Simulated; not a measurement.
# Ga2N2Cr2S4Ag2, r2SCAN: a self-consistent calculation at fixed positions

Program: an electronic-structure code (development build), plane waves with its own PAW datasets. The cell is a stack of two films. It was generated, and needn't be a real material.

## Input

Lengths are in Å, energies in eV and positions fractional. Keys for the starting density, mixing and convergence are left out.

```yaml
crystal:
  lattice:
    - [3.374565, 0.00436, 0.0306]
    - [1.678932, -6.270188, 0.026797]
    - [0.090218, -0.017697, 9.7885]
  atoms:
    - { symbol: Ga, position: [0.877164, 0.63567, 0.086344] }
    - { symbol: Ga, position: [0.612916, 0.209843, 0.063211] }
    - { symbol: "N", position: [0.640129, 0.976593, 0.183165] }
    - { symbol: "N", position: [0.494919, 0.475454, 0.119567] }
    - { symbol: Cr, position: [0.195168, 0.733671, 0.436305] }
    - { symbol: Cr, position: [0.681076, 0.779553, 0.798346] }
    - { symbol: S, position: [0.525408, 0.93929, 0.512467] }
    - { symbol: S, position: [0.05345, 0.01809, 0.889308] }
    - { symbol: S, position: [0.660451, 0.548348, 0.362258] }
    - { symbol: S, position: [0.292652, 0.536693, 0.696749] }
    - { symbol: Ag, position: [0.913115, 0.208355, 0.418033] }
    - { symbol: Ag, position: [0.346209, 0.23621, 0.749953] }
kpoints:
  mp_grid: { grid: [6, 3, 2], shift: [0.0, 0.0, 0.5] }
magnetization:
  spin_polarized: false
scf:
  occupations: { method: gaussian, width: 0.0413 }
  lower_state_search: "off"
hamiltonian:
  pseudopotentials: { kind: paw }
  xc: r2scan
basis:
  ecutwfc: 500
```

## Result

- Free energy: -33939.4970 eV per cell, -2828.2914 eV per atom (its zero depends on the PAW datasets)
- Energy extrapolated to zero smearing: -33939.4932 eV per cell
- Valence electrons: 126
- k-points at the start of the run: 18
- Spin: not polarised

Electrons near each atom are the smooth valence density's integral over a sphere (radii in Å: Ga 1.40, N 1.02, Cr 1.40, S 1.32, Ag 1.40). The spheres may overlap, only waves up to 11 Å⁻¹ are summed, and the values aren't ionic charges.

| Atom | Electrons |
|---|---|
| Ga 1 | 12.14 |
| Ga 2 | 12.76 |
| N 3 | 4.52 |
| N 4 | 4.96 |
| Cr 5 | 14.16 |
| Cr 6 | 13.12 |
| S 7 | 5.58 |
| S 8 | 5.52 |
| S 9 | 6.01 |
| S 10 | 5.82 |
| Ag 11 | 18.16 |
| Ag 12 | 18.57 |

Long-wave Fourier components of the smooth valence density, as its integral over the cell times exp(-iG·r), in electrons:

| h k l | d, Å | Re | Im |
|---|---|---|---|
| 0 0 1 | 9.787 | -3.24 | 2.80 |
| 0 1 0 | 6.272 | 2.19 | -7.31 |
| 0 1 1 | 5.290 | -0.97 | 5.85 |
| 0 1 -1 | 5.272 | -5.91 | -5.80 |
| 0 0 2 | 4.894 | 1.89 | 8.88 |
| 0 1 2 | 3.865 | -0.60 | 13.3 |
| 0 1 -2 | 3.851 | 3.21 | -7.51 |
| 0 0 3 | 3.262 | -13.8 | -61.6 |
| 1 0 0 | 3.260 | -6.06 | 10.1 |
| 1 1 0 | 3.256 | -4.87 | 9.28 |
| 0 2 0 | 3.136 | -35.2 | -20.2 |
| 1 0 1 | 3.109 | 2.91 | 3.31 |
| 1 1 1 | 3.107 | -22.1 | -9.12 |
| 1 0 -1 | 3.078 | -26.8 | 27.3 |

This state isn't known to be the ground state.
